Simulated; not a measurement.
# MgPtNi, PBE: a self-consistent calculation at fixed positions

Program: an electronic-structure code (development build), plane waves with its own PAW datasets. The cell is a known structure type with other elements put in, then strained and with its atoms displaced. It was generated, and needn't be a real material.

## Input

Lengths are in Å, energies in eV and positions fractional. Keys for the starting density, mixing and convergence are left out.

```yaml
crystal:
  lattice:
    - [0.070054, 2.825293, 2.842685]
    - [2.810653, 0.028251, 2.884488]
    - [2.875367, 2.93181, -0.036463]
  atoms:
    - { symbol: Mg, position: [0.530696, 0.477275, 0.507452] }
    - { symbol: Pt, position: [0.248559, 0.146992, 0.254847] }
    - { symbol: Ni, position: [0.062086, 0.988733, 0.974053] }
kpoints:
  mp_grid: { grid: [6, 6, 5], shift: [0.5, 0.5, 0.5] }
magnetization:
  spin_polarized: false
scf:
  occupations: { method: gaussian, width: 0.0162 }
  lower_state_search: "off"
hamiltonian:
  pseudopotentials: { kind: paw }
  xc: pbe
basis:
  ecutwfc: 420
```

## Result

- Free energy: -20285.1308 eV per cell, -6761.7103 eV per atom (its zero depends on the PAW datasets)
- Energy extrapolated to zero smearing: -20285.1307 eV per cell
- Valence electrons: 46
- k-points at the start of the run: 90
- Spin: not polarised

Electrons near each atom are the smooth valence density's integral over a sphere (radii in Å: Mg 1.40, Pt 1.40, Ni 1.38). The spheres may overlap, only waves up to 11 Å⁻¹ are summed, and the values aren't ionic charges.

| Atom | Electrons |
|---|---|
| Mg 1 | 9.76 |
| Pt 2 | 17.52 |
| Ni 3 | 18.07 |

Long-wave Fourier components of the smooth valence density, as its integral over the cell times exp(-iG·r), in electrons:

| h k l | d, Å | Re | Im |
|---|---|---|---|
| 0 0 1 | 3.371 | 6.26 | -9.30 |
| 1 1 1 | 3.316 | -0.32 | 8.07 |
| 0 1 0 | 3.269 | 13.9 | -9.34 |
| 1 0 0 | 3.207 | 5.90 | -15.4 |
| 1 1 0 | 2.881 | 11.4 | -11.0 |
| 1 0 1 | 2.861 | 9.28 | -4.43 |
| 0 1 1 | 2.806 | 11.3 | -2.23 |
| 0 1 -1 | 2.058 | 21.6 | 4.28 |
| 1 1 2 | 2.053 | 22.1 | 3.01 |
| 1 2 1 | 2.013 | 18.1 | 5.50 |
| 1 0 -1 | 2.007 | 21.0 | -6.11 |
| 2 1 1 | 2.003 | 19.7 | -3.31 |
| 1 -1 0 | 1.957 | 19.3 | -10.0 |
| 1 0 2 | 1.759 | 4.50 | 5.82 |

This state isn't known to be the ground state.
